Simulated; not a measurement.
# Fe6Ga6Sc, PBE: a self-consistent calculation at fixed positions

Program: an electronic-structure code (development build), plane waves with its own PAW datasets. The cell is strained, with displaced atoms. It was generated, and needn't be a real material.

## Input

Lengths are in Å, energies in eV and positions fractional. Keys for the starting density, mixing and convergence are left out.

```yaml
crystal:
  lattice:
    - [-0.011522, 0.12525, 4.89094]
    - [4.15874, -4.231735, 2.32809]
    - [4.191361, 4.252387, -2.347483]
  atoms:
    - { symbol: Fe, position: [0.503254, 0.75272, 0.75686] }
    - { symbol: Fe, position: [0.496281, 0.239903, 0.241119] }
    - { symbol: Ga, position: [0.340859, 0.173884, 0.833123] }
    - { symbol: Ga, position: [0.657264, 0.837006, 0.161131] }
    - { symbol: Ga, position: [0.993493, 0.33846, 0.332708] }
    - { symbol: Ga, position: [0.011711, 0.663968, 0.673335] }
    - { symbol: Sc, position: [0.006066, 0.997709, 0.007643] }
    - { symbol: Ga, position: [0.338597, 0.65877, 0.341381] }
    - { symbol: Ga, position: [0.660954, 0.33901, 0.657521] }
    - { symbol: Fe, position: [0.507722, 0.997662, 0.503332] }
    - { symbol: Fe, position: [0.991978, 0.004566, 0.502899] }
    - { symbol: Fe, position: [0.492193, 0.50277, 0.0005] }
    - { symbol: Fe, position: [0.000958, 0.500715, 0.006837] }
kpoints:
  mp_grid: { grid: [4, 3, 3], shift: [0.0, 0.0, 0.5] }
magnetization:
  spin_polarized: false
scf:
  occupations: { method: fermi_dirac }
  lower_state_search: "off"
hamiltonian:
  pseudopotentials: { kind: paw }
  xc: pbe
basis:
  ecutwfc: 420
```

## Result

- Free energy: -51718.7668 eV per cell, -3978.3667 eV per atom (its zero depends on the PAW datasets)
- Energy extrapolated to zero smearing: -51718.3823 eV per cell
- Valence electrons: 185
- k-points at the start of the run: 19
- Spin: not polarised

Electrons near each atom are the smooth valence density's integral over a sphere (radii in Å: Fe 1.40, Ga 1.40, Sc 1.40). The spheres may overlap, only waves up to 11 Å⁻¹ are summed, and the values aren't ionic charges.

| Atom | Electrons |
|---|---|
| Fe 1 | 16.15 |
| Fe 2 | 16.19 |
| Ga 3 | 12.43 |
| Ga 4 | 12.46 |
| Ga 5 | 12.29 |
| Ga 6 | 12.30 |
| Sc 7 | 9.55 |
| Ga 8 | 12.34 |
| Ga 9 | 12.36 |
| Fe 10 | 16.17 |
| Fe 11 | 16.11 |
| Fe 12 | 16.21 |
| Fe 13 | 16.13 |

Long-wave Fourier components of the smooth valence density, as its integral over the cell times exp(-iG·r), in electrons:

| h k l | d, Å | Re | Im |
|---|---|---|---|
| 0 0 1 | 6.006 | -1.17 | -0.16 |
| 0 1 0 | 5.976 | -2.74 | -0.11 |
| 1 0 0 | 4.344 | -20.5 | -0.20 |
| 0 1 -1 | 4.301 | -16.9 | 1.07 |
| 1 0 -1 | 4.226 | -3.90 | -1.23 |
| 1 1 0 | 4.208 | -3.59 | 2.09 |
| 0 1 1 | 4.175 | -40.3 | 0.72 |
| 1 1 -1 | 4.159 | -18.9 | -0.68 |
| 1 0 1 | 3.080 | -2.85 | -2.45 |
| 1 -1 0 | 3.078 | -3.94 | 2.60 |
| 1 -1 -1 | 3.013 | 2.12 | -2.18 |
| 1 1 1 | 3.007 | -1.04 | 0.97 |
| 0 0 2 | 3.003 | 3.56 | -2.87 |
| 0 2 0 | 2.988 | 3.82 | -1.06 |

This state isn't known to be the ground state.
